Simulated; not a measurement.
# Sb2Mn4Na6O12, r2SCAN: a self-consistent calculation at fixed positions

Program: an electronic-structure code (development build), plane waves with its own PAW datasets. The cell is disordered. It was generated, and needn't be a real material.

## Input

Lengths are in Å, energies in eV and positions fractional. Keys for the starting density, mixing and convergence are left out.

```yaml
crystal:
  lattice:
    - [7.498929, -0.223768, 0.115618]
    - [-0.85956, 5.439257, -1.633028]
    - [-0.164741, -0.246128, 7.401691]
  atoms:
    - { symbol: Sb, position: [0.320749, 0.564766, 0.261268] }
    - { symbol: Sb, position: [0.894448, 0.092293, 0.712043] }
    - { symbol: Mn, position: [0.771089, 0.982934, 0.004054] }
    - { symbol: Mn, position: [0.557274, 0.520348, 0.477567] }
    - { symbol: Mn, position: [0.083693, 0.252958, 0.022598] }
    - { symbol: Mn, position: [0.485621, 0.132469, 0.580466] }
    - { symbol: Na, position: [0.358207, 0.496289, 0.873138] }
    - { symbol: Na, position: [0.211174, 0.919325, 0.147441] }
    - { symbol: Na, position: [0.716011, 0.894285, 0.343509] }
    - { symbol: Na, position: [0.050314, 0.767111, 0.457437] }
    - { symbol: Na, position: [0.736915, 0.477109, 0.852944] }
    - { symbol: Na, position: [0.056136, 0.267006, 0.440833] }
    - { symbol: O, position: [0.069083, 0.571014, 0.912711] }
    - { symbol: O, position: [0.586184, 0.733186, 0.764711] }
    - { symbol: O, position: [0.500818, 0.964268, 0.070461] }
    - { symbol: O, position: [0.914503, 0.402779, 0.234406] }
    - { symbol: O, position: [0.807896, 0.708635, 0.654977] }
    - { symbol: O, position: [0.533432, 0.212895, 0.994201] }
    - { symbol: O, position: [0.215463, 0.14291, 0.640591] }
    - { symbol: O, position: [0.597365, 0.028964, 0.795745] }
    - { symbol: O, position: [0.57445, 0.494854, 0.156805] }
    - { symbol: O, position: [0.861511, 0.61413, 0.152031] }
    - { symbol: O, position: [0.762916, 0.317171, 0.438837] }
    - { symbol: O, position: [0.692937, 0.294232, 0.211582] }
kpoints:
  mp_grid: { grid: [3, 4, 3], shift: [0.0, 0.5, 0.5] }
magnetization:
  spin_polarized: false
scf:
  occupations: { method: fermi_dirac }
  lower_state_search: "off"
hamiltonian:
  pseudopotentials: { kind: paw }
  xc: r2scan
basis:
  ecutwfc: 500
```

## Result

- Free energy: -44324.9084 eV per cell, -1846.8712 eV per atom (its zero depends on the PAW datasets)
- Energy extrapolated to zero smearing: -44324.5817 eV per cell
- Valence electrons: 216
- k-points at the start of the run: 18
- Spin: not polarised

Electrons near each atom are the smooth valence density's integral over a sphere (radii in Å: Sb 1.40, Mn 1.40, Na 1.40, O 0.95). The spheres may overlap, only waves up to 11 Å⁻¹ are summed, and the values aren't ionic charges.

| Atom | Electrons |
|---|---|
| Sb 1 | 13.42 |
| Sb 2 | 13.33 |
| Mn 3 | 14.54 |
| Mn 4 | 14.57 |
| Mn 5 | 14.55 |
| Mn 6 | 14.22 |
| Na 7 | 8.58 |
| Na 8 | 8.53 |
| Na 9 | 8.65 |
| Na 10 | 8.61 |
| Na 11 | 8.70 |
| Na 12 | 8.58 |
| O 13 | 5.48 |
| O 14 | 5.59 |
| O 15 | 5.52 |
| O 16 | 5.56 |
| O 17 | 5.62 |
| O 18 | 5.54 |
| O 19 | 5.58 |
| O 20 | 5.65 |
| O 21 | 5.63 |
| O 22 | 5.53 |
| O 23 | 5.55 |
| O 24 | 5.54 |

Long-wave Fourier components of the smooth valence density, as its integral over the cell times exp(-iG·r), in electrons:

| h k l | d, Å | Re | Im |
|---|---|---|---|
| 1 0 0 | 7.361 | -8.37 | 28.4 |
| 0 0 1 | 7.021 | 7.17 | -5.62 |
| 0 1 0 | 5.353 | -4.62 | -20.1 |
| 1 0 -1 | 5.260 | 18.7 | 3.06 |
| 0 1 -1 | 5.115 | -4.24 | -21.6 |
| 1 0 1 | 4.918 | -2.04 | -4.41 |
| 1 -1 0 | 4.794 | 9.27 | 16.0 |
| 1 -1 1 | 4.497 | -10.7 | 30.7 |
| 1 1 0 | 3.978 | 4.49 | 4.22 |
| 1 1 -1 | 3.955 | -3.06 | 16.1 |
| 0 1 1 | 3.723 | 11.0 | 14.9 |
| 2 0 0 | 3.680 | 4.61 | -14.2 |
| 1 -1 -1 | 3.577 | -8.14 | 8.12 |
| 0 0 2 | 3.511 | 14.7 | -4.90 |

This state isn't known to be the ground state.
